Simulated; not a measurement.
# CoNiS2, HSE06: a self-consistent calculation at fixed positions

Program: an electronic-structure code (development build), plane waves with its own PAW datasets. The cell is a known structure type with other elements put in, at an estimated volume. It was generated, and needn't be a real material.

## Input

Lengths are in Å, energies in eV and positions fractional. Keys for the starting density, mixing and convergence are left out.

```yaml
crystal:
  lattice:
    - [1.72978511, 2.99607169, 0.0]
    - [-1.72978511, 2.99607169, 0.0]
    - [0.0, -1.99738113, 6.18168874]
  atoms:
    - { symbol: Co, position: [0.1475, 0.1475, 0.4425], spin: 3.0 }
    - { symbol: Ni, position: [0.0, 0.0, 0.0], spin: 2.0 }
    - { symbol: S, position: [0.2661, 0.2661, 0.7983] }
    - { symbol: S, position: [0.7417, 0.7417, 0.2251] }
kpoints:
  mp_grid: { grid: [6, 6, 3], shift: [0, 0, 0] }
magnetization:
  spin_polarized: true
scf:
  occupations: { method: gaussian, width: 0.0358 }
hamiltonian:
  pseudopotentials: { kind: paw }
  xc: hse06
basis:
  ecutwfc: 420
```

## Result

- Free energy: -12769.5574 eV per cell, -3192.3894 eV per atom (its zero depends on the PAW datasets)
- Energy extrapolated to zero smearing: -12769.5574 eV per cell
- Valence electrons: 47
- k-points at the start of the run: 34
- Spin: collinear
- Total spin moment of the cell: about 1.0 μB

Electrons near each atom are the smooth valence density's integral over a sphere (radii in Å: Co 1.39, Ni 1.38, S 1.32). The spheres may overlap, only waves up to 11 Å⁻¹ are summed, and the values aren't ionic charges. The spin moments are the program's own, from other spheres that don't overlap.

| Atom | Electrons | Spin moment, μB |
|---|---|---|
| Co 1 | 16.36 | 2.41 |
| Ni 2 | 17.58 | -1.43 |
| S 3 | 5.54 | -0.12 |
| S 4 | 5.58 | 0.03 |

Long-wave Fourier components of the smooth valence density, as its integral over the cell times exp(-iG·r), in electrons:

| h k l | d, Å | Re | Im |
|---|---|---|---|
| 0 0 1 | 6.182 | 4.35 | -5.58 |
| 0 0 2 | 3.091 | 18.1 | 9.16 |
| 0 1 0 | 2.958 | 20.5 | -9.88 |
| 1 0 0 | 2.958 | 20.5 | -9.88 |
| 1 1 -1 | 2.958 | 20.5 | 9.88 |
| 1 0 -1 | 2.851 | 5.01 | 11.4 |
| 0 1 -1 | 2.851 | 5.01 | 11.4 |
| 1 1 0 | 2.851 | 5.01 | -11.4 |
| 1 0 1 | 2.516 | 6.15 | 5.72 |
| 0 1 1 | 2.516 | 6.15 | 5.72 |
| 1 1 -2 | 2.516 | 6.15 | -5.72 |
| 0 1 -2 | 2.331 | 9.85 | -10.9 |
| 1 0 -2 | 2.331 | 9.85 | -10.9 |
| 1 1 1 | 2.331 | 9.85 | 10.9 |

This state isn't known to be the ground state. A hybrid can settle in a wrong state on a partly filled d or f shell, so these values are doubtful.
